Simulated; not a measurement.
# O2V2, r2SCAN: a self-consistent calculation at fixed positions

Program: an electronic-structure code (development build), plane waves with its own PAW datasets. The cell is a slab in vacuum. It was generated, and needn't be a real material.

## Input

Lengths are in Å, energies in eV and positions fractional. Keys for the starting density, mixing and convergence are left out.

```yaml
crystal:
  lattice:
    - [2.768311, 0.0, 0.0]
    - [-1.459205, 2.492504, 0.0]
    - [0.0, 0.0, 20.40135303]
  atoms:
    - { symbol: O, position: [0.077606, 0.912473, 0.41663903] }
    - { symbol: O, position: [0.384511, 0.651757, 0.52615245] }
    - { symbol: V, position: [0.726147, 0.281606, 0.46829037], spin: 2.0 }
    - { symbol: V, position: [0.017984, 0.993439, 0.58336097], spin: -2.0 }
kpoints:
  mp_grid: { grid: [7, 7, 1], shift: [0.5, 0.5, 0.0] }
magnetization:
  spin_polarized: true
scf:
  occupations: { method: fermi_dirac }
hamiltonian:
  pseudopotentials: { kind: paw }
  xc: r2scan
efield:
  axis: 3
  dipole_correction: true
basis:
  ecutwfc: 500
```

## Result

- Free energy: -6971.9114 eV per cell, -1742.9779 eV per atom (its zero depends on the PAW datasets)
- Energy extrapolated to zero smearing: -6971.8636 eV per cell
- Valence electrons: 38
- k-points at the start of the run: 25
- Spin: collinear
- Total spin moment of the cell: about -0.7 μB

Electrons near each atom are the smooth valence density's integral over a sphere (radii in Å: O 0.95, V 1.40). The spheres may overlap, only waves up to 11 Å⁻¹ are summed, and the values aren't ionic charges. The spin moments are the program's own, from other spheres that don't overlap.

| Atom | Electrons | Spin moment, μB |
|---|---|---|
| O 1 | 5.74 | 0.02 |
| O 2 | 5.97 | -0.01 |
| V 3 | 13.43 | 1.27 |
| V 4 | 12.62 | -1.53 |

Long-wave Fourier components of the smooth valence density, as its integral over the cell times exp(-iG·r), in electrons:

| h k l | d, Å | Re | Im |
|---|---|---|---|
| 0 0 1 | 20.401 | -34.7 | 1.85 |
| 0 0 2 | 10.201 | 26.0 | -2.71 |
| 0 0 3 | 6.801 | -14.5 | 2.12 |
| 0 0 4 | 5.100 | 3.59 | -0.29 |
| 0 0 5 | 4.080 | 4.25 | -2.13 |
| 0 0 6 | 3.400 | -7.90 | 4.40 |
| 0 0 7 | 2.914 | 7.67 | -5.99 |
| 0 0 8 | 2.550 | -4.86 | 6.57 |
| 0 1 0 | 2.493 | 6.84 | -1.59 |
| 0 1 1 | 2.474 | -6.47 | 3.60 |
| 0 1 -1 | 2.474 | -4.47 | -0.02 |
| 1 -1 0 | 2.451 | 1.85 | -3.02 |
| 1 -1 1 | 2.433 | -2.97 | 6.12 |
| 1 -1 -1 | 2.433 | 1.38 | -1.29 |

This state isn't known to be the ground state.
